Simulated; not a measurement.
# SmNi2Si2, PBEsol: a self-consistent calculation at fixed positions

Program: an electronic-structure code (development build), plane waves with its own PAW datasets. The cell is a known structure type with other elements put in, at an estimated volume. It was generated, and needn't be a real material.

## Input

Lengths are in Å, energies in eV and positions fractional. Keys for the starting density, mixing and convergence are left out.

```yaml
crystal:
  lattice:
    - [4.10113996, 0.0, 0.0]
    - [-2.05056948, 3.55169213, 0.0]
    - [0.0, 0.0, 6.56162816]
  atoms:
    - { symbol: Sm, position: [0.0, 0.0, 0.0] }
    - { symbol: Ni, position: [0.3333, 0.6667, 0.6418] }
    - { symbol: Ni, position: [0.6667, 0.3333, 0.3582] }
    - { symbol: Si, position: [0.3333, 0.6667, 0.2643] }
    - { symbol: Si, position: [0.6667, 0.3333, 0.7357] }
kpoints:
  mp_grid: { grid: [5, 5, 3], shift: [0.0, 0.0, 0.0] }
magnetization:
  spin_polarized: false
scf:
  occupations: { method: fermi_dirac }
  lower_state_search: "off"
hamiltonian:
  pseudopotentials: { kind: paw }
  xc: pbesol
basis:
  ecutwfc: 420
```

## Result

- Free energy: -20995.0621 eV per cell, -4199.0124 eV per atom (its zero depends on the PAW datasets)
- Energy extrapolated to zero smearing: -20994.6488 eV per cell
- Valence electrons: 60
- k-points at the start of the run: 24
- Spin: not polarised

Electrons near each atom are the smooth valence density's integral over a sphere (radii in Å: Sm 1.40, Ni 1.38, Si 1.40). The spheres may overlap, only waves up to 11 Å⁻¹ are summed, and the values aren't ionic charges.

| Atom | Electrons |
|---|---|
| Sm 1 | 13.72 |
| Ni 2 | 17.56 |
| Ni 3 | 17.56 |
| Si 4 | 3.35 |
| Si 5 | 3.35 |

Long-wave Fourier components of the smooth valence density, as its integral over the cell times exp(-iG·r), in electrons:

| h k l | d, Å | Re | Im |
|---|---|---|---|
| 0 0 1 | 6.562 | -8.05 | 0.00 |
| 0 1 0 | 3.552 | -6.18 | 0.00 |
| 1 0 0 | 3.552 | -6.18 | 0.00 |
| 1 -1 0 | 3.552 | -6.19 | 0.00 |
| 0 0 2 | 3.281 | 0.84 | 0.00 |
| 0 1 1 | 3.123 | 1.01 | 0.00 |
| 0 1 -1 | 3.123 | 34.3 | 0.00 |
| 1 0 1 | 3.123 | 34.3 | 0.00 |
| 1 0 -1 | 3.123 | 1.01 | 0.00 |
| 1 -1 1 | 3.123 | 1.03 | 0.00 |
| 1 -1 -1 | 3.123 | 34.3 | 0.00 |
| 0 1 2 | 2.410 | 29.9 | 0.00 |
| 0 1 -2 | 2.410 | -10.4 | 0.00 |
| 1 0 2 | 2.410 | -10.4 | 0.00 |

This state isn't known to be the ground state.
